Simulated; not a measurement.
# Sb4As2S4, r2SCAN: a self-consistent calculation at fixed positions

Program: an electronic-structure code (development build), plane waves with its own PAW datasets. The cell is a known structure type with other elements put in, at an estimated volume, with no exact symmetry. It was generated, and needn't be a real material.

## Input

Lengths are in Å, energies in eV and positions fractional. Keys for the starting density, mixing and convergence are left out.

```yaml
crystal:
  lattice:
    - [-0.0503096, 3.97632856, 0.09394484]
    - [5.46301589, -2.05646874, 0.02241277]
    - [-0.21869291, 1.72069942, -10.83945701]
  atoms:
    - { symbol: Sb, position: [0.836874, 0.740842, 0.813154] }
    - { symbol: Sb, position: [0.078959, 0.25018, 0.168729] }
    - { symbol: Sb, position: [0.819583, 0.213106, 0.575764] }
    - { symbol: Sb, position: [0.233168, 0.691764, 0.382979] }
    - { symbol: As, position: [0.295519, 0.747953, 0.986956] }
    - { symbol: As, position: [0.544314, 0.221742, 0.022797] }
    - { symbol: S, position: [0.218189, 0.203895, 0.792571] }
    - { symbol: S, position: [0.886058, 0.844728, 0.257978] }
    - { symbol: S, position: [0.600926, 0.801477, 0.610183] }
    - { symbol: S, position: [0.454088, 0.305488, 0.413924] }
kpoints:
  mp_grid: { grid: [5, 4, 2], shift: [0.0, 0.5, 0.0] }
magnetization:
  spin_polarized: false
scf:
  occupations: { method: fermi_dirac }
  lower_state_search: "off"
hamiltonian:
  pseudopotentials: { kind: paw }
  xc: r2scan
basis:
  ecutwfc: 500
```

## Result

- Free energy: -39347.7950 eV per cell, -3934.7795 eV per atom (its zero depends on the PAW datasets)
- Energy extrapolated to zero smearing: -39347.7699 eV per cell
- Valence electrons: 114
- k-points at the start of the run: 20
- Spin: not polarised

Electrons near each atom are the smooth valence density's integral over a sphere (radii in Å: Sb 1.40, As 1.40, S 1.32). The spheres may overlap, only waves up to 11 Å⁻¹ are summed, and the values aren't ionic charges.

| Atom | Electrons |
|---|---|
| Sb 1 | 12.98 |
| Sb 2 | 13.21 |
| Sb 3 | 13.02 |
| Sb 4 | 12.89 |
| As 5 | 13.92 |
| As 6 | 14.13 |
| S 7 | 5.19 |
| S 8 | 5.41 |
| S 9 | 5.43 |
| S 10 | 5.29 |

Long-wave Fourier components of the smooth valence density, as its integral over the cell times exp(-iG·r), in electrons:

| h k l | d, Å | Re | Im |
|---|---|---|---|
| 0 0 1 | 10.873 | 10.0 | -2.62 |
| 0 0 2 | 5.437 | 12.9 | 1.30 |
| 0 1 0 | 5.434 | 3.60 | -0.95 |
| 0 1 -1 | 4.923 | 11.4 | -3.45 |
| 0 1 1 | 4.801 | -5.49 | 3.72 |
| 0 1 -2 | 3.905 | 31.6 | 1.07 |
| 0 1 2 | 3.784 | -31.2 | -15.1 |
| 1 -1 0 | 3.730 | -10.4 | 4.63 |
| 1 -1 1 | 3.686 | 8.68 | -6.48 |
| 1 0 0 | 3.681 | 2.90 | -4.79 |
| 0 0 3 | 3.624 | 5.89 | -2.85 |
| 1 0 1 | 3.613 | -25.1 | -11.4 |
| 1 -1 -1 | 3.389 | -3.83 | -17.2 |
| 1 0 -1 | 3.372 | 10.3 | -6.48 |

This state isn't known to be the ground state.
